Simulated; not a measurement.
# Ga4Au4Ca3Pr, PBE: a self-consistent calculation at fixed positions

Program: an electronic-structure code (development build), plane waves with its own PAW datasets. The cell is a crystal's, with a point defect. It was generated, and needn't be a real material.

## Input

Lengths are in Å, energies in eV and positions fractional. Keys for the starting density, mixing and convergence are left out.

```yaml
crystal:
  lattice:
    - [7.176911, -0.08057, 0.010186]
    - [-0.050254, 4.422016, 0.030322]
    - [0.010816, 0.051624, 7.4641]
  atoms:
    - { symbol: Ga, position: [0.174288, 0.316823, 0.08487] }
    - { symbol: Ga, position: [0.323932, 0.768756, 0.605455] }
    - { symbol: Ga, position: [0.690953, 0.269799, 0.391297] }
    - { symbol: Ga, position: [0.8402, 0.694533, 0.889095] }
    - { symbol: Au, position: [0.307223, 0.265003, 0.399522] }
    - { symbol: Au, position: [0.165906, 0.684002, 0.873705] }
    - { symbol: Au, position: [0.754596, 0.253935, 0.060203] }
    - { symbol: Au, position: [0.694269, 0.760386, 0.583519] }
    - { symbol: Ca, position: [0.032532, 0.157195, 0.789306] }
    - { symbol: Pr, position: [0.491475, 0.745962, 0.185055] }
    - { symbol: Ca, position: [0.510881, 0.257524, 0.77995] }
    - { symbol: Ca, position: [0.018645, 0.781228, 0.328139] }
kpoints:
  mp_grid: { grid: [3, 4, 3], shift: [0.5, 0.0, 0.0] }
magnetization:
  spin_polarized: false
scf:
  occupations: { method: fermi_dirac }
  lower_state_search: "off"
hamiltonian:
  pseudopotentials: { kind: paw }
  xc: pbe
basis:
  ecutwfc: 420
```

## Result

- Free energy: -80117.1945 eV per cell, -6676.4329 eV per atom (its zero depends on the PAW datasets)
- Energy extrapolated to zero smearing: -80116.9119 eV per cell
- Valence electrons: 171
- k-points at the start of the run: 19
- Spin: not polarised

Electrons near each atom are the smooth valence density's integral over a sphere (radii in Å: Ga 1.40, Au 1.40, Ca 1.40, Pr 1.40). The spheres may overlap, only waves up to 11 Å⁻¹ are summed, and the values aren't ionic charges.

| Atom | Electrons |
|---|---|
| Ga 1 | 12.48 |
| Ga 2 | 12.39 |
| Ga 3 | 12.21 |
| Ga 4 | 12.58 |
| Au 5 | 18.00 |
| Au 6 | 18.44 |
| Au 7 | 18.10 |
| Au 8 | 18.03 |
| Ca 9 | 9.09 |
| Pr 10 | 10.48 |
| Ca 11 | 8.65 |
| Ca 12 | 8.51 |

Long-wave Fourier components of the smooth valence density, as its integral over the cell times exp(-iG·r), in electrons:

| h k l | d, Å | Re | Im |
|---|---|---|---|
| 0 0 1 | 7.463 | 4.08 | 5.19 |
| 1 0 0 | 7.176 | -2.99 | -0.44 |
| 1 0 1 | 5.181 | 25.4 | 11.2 |
| 1 0 -1 | 5.165 | 23.9 | -5.80 |
| 0 1 0 | 4.421 | -10.1 | 1.19 |
| 0 1 1 | 3.827 | -38.3 | -7.40 |
| 1 -1 0 | 3.803 | -2.50 | -2.26 |
| 0 1 -1 | 3.781 | 18.2 | -9.58 |
| 0 0 2 | 3.732 | 11.2 | 12.5 |
| 1 1 0 | 3.726 | 0.40 | 10.5 |
| 2 0 0 | 3.588 | -38.2 | -12.8 |
| 1 -1 -1 | 3.402 | -19.7 | 5.73 |
| 1 -1 1 | 3.374 | -14.1 | 2.71 |
| 1 1 1 | 3.352 | 7.46 | 3.13 |

This state isn't known to be the ground state.
